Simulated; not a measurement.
# Pd4Th4, revPBE: a self-consistent calculation at fixed positions

Program: an electronic-structure code (development build), plane waves with its own PAW datasets. The cell is strained, with displaced atoms. It was generated, and needn't be a real material.

## Input

Lengths are in Å, energies in eV and positions fractional. Keys for the starting density, mixing and convergence are left out.

```yaml
crystal:
  lattice:
    - [7.115659, -0.002324, 0.000214]
    - [-0.001465, 4.487114, 0.001002]
    - [0.000173, 0.001283, 5.749442]
  atoms:
    - { symbol: Pd, position: [0.04016, 0.19223, 0.641718] }
    - { symbol: Pd, position: [0.467913, 0.794522, 0.117814] }
    - { symbol: Pd, position: [0.475398, 0.230331, 0.880834] }
    - { symbol: Pd, position: [0.921069, 0.80449, 0.384858] }
    - { symbol: Th, position: [0.154081, 0.234582, 0.117362] }
    - { symbol: Th, position: [0.358801, 0.795632, 0.602129] }
    - { symbol: Th, position: [0.663078, 0.285543, 0.316587] }
    - { symbol: Th, position: [0.83748, 0.764438, 0.822196] }
kpoints:
  mp_grid: { grid: [3, 4, 3], shift: [0.0, 0.0, 0.5] }
magnetization:
  spin_polarized: false
scf:
  occupations: { method: fermi_dirac }
  lower_state_search: "off"
hamiltonian:
  pseudopotentials: { kind: paw }
  xc: revpbe
basis:
  ecutwfc: 420
```

## Result

- Free energy: -80902.4118 eV per cell, -10112.8015 eV per atom (its zero depends on the PAW datasets)
- Energy extrapolated to zero smearing: -80902.2919 eV per cell
- Valence electrons: 120
- k-points at the start of the run: 19
- Spin: not polarised

Electrons near each atom are the smooth valence density's integral over a sphere (radii in Å: Pd 1.40, Th 1.40). The spheres may overlap, only waves up to 11 Å⁻¹ are summed, and the values aren't ionic charges.

| Atom | Electrons |
|---|---|
| Pd 1 | 17.68 |
| Pd 2 | 17.69 |
| Pd 3 | 17.76 |
| Pd 4 | 17.68 |
| Th 5 | 8.67 |
| Th 6 | 8.68 |
| Th 7 | 8.69 |
| Th 8 | 8.73 |

Long-wave Fourier components of the smooth valence density, as the integral over the cell of the density times exp(-iG·r), in electrons:

| h k l | d, Å | Re | Im |
|---|---|---|---|
| 1 0 0 | 7.116 | -2.58 | -1.07 |
| 0 0 1 | 5.749 | 1.21 | 1.18 |
| 0 1 0 | 4.487 | 17.8 | -0.47 |
| 1 0 1 | 4.472 | -23.8 | -2.87 |
| 1 0 -1 | 4.472 | -36.9 | -10.2 |
| 1 -1 0 | 3.797 | 12.9 | -1.06 |
| 1 1 0 | 3.794 | -5.68 | -3.67 |
| 2 0 0 | 3.558 | 35.6 | 14.1 |
| 0 1 1 | 3.538 | 17.0 | -3.89 |
| 0 1 -1 | 3.537 | -22.0 | -6.64 |
| 1 -1 -1 | 3.169 | -8.17 | -5.42 |
| 1 -1 1 | 3.168 | -4.50 | 4.44 |
| 1 1 1 | 3.167 | -9.57 | -2.94 |
| 1 1 -1 | 3.166 | -10.4 | 1.99 |

This state isn't known to be the ground state.
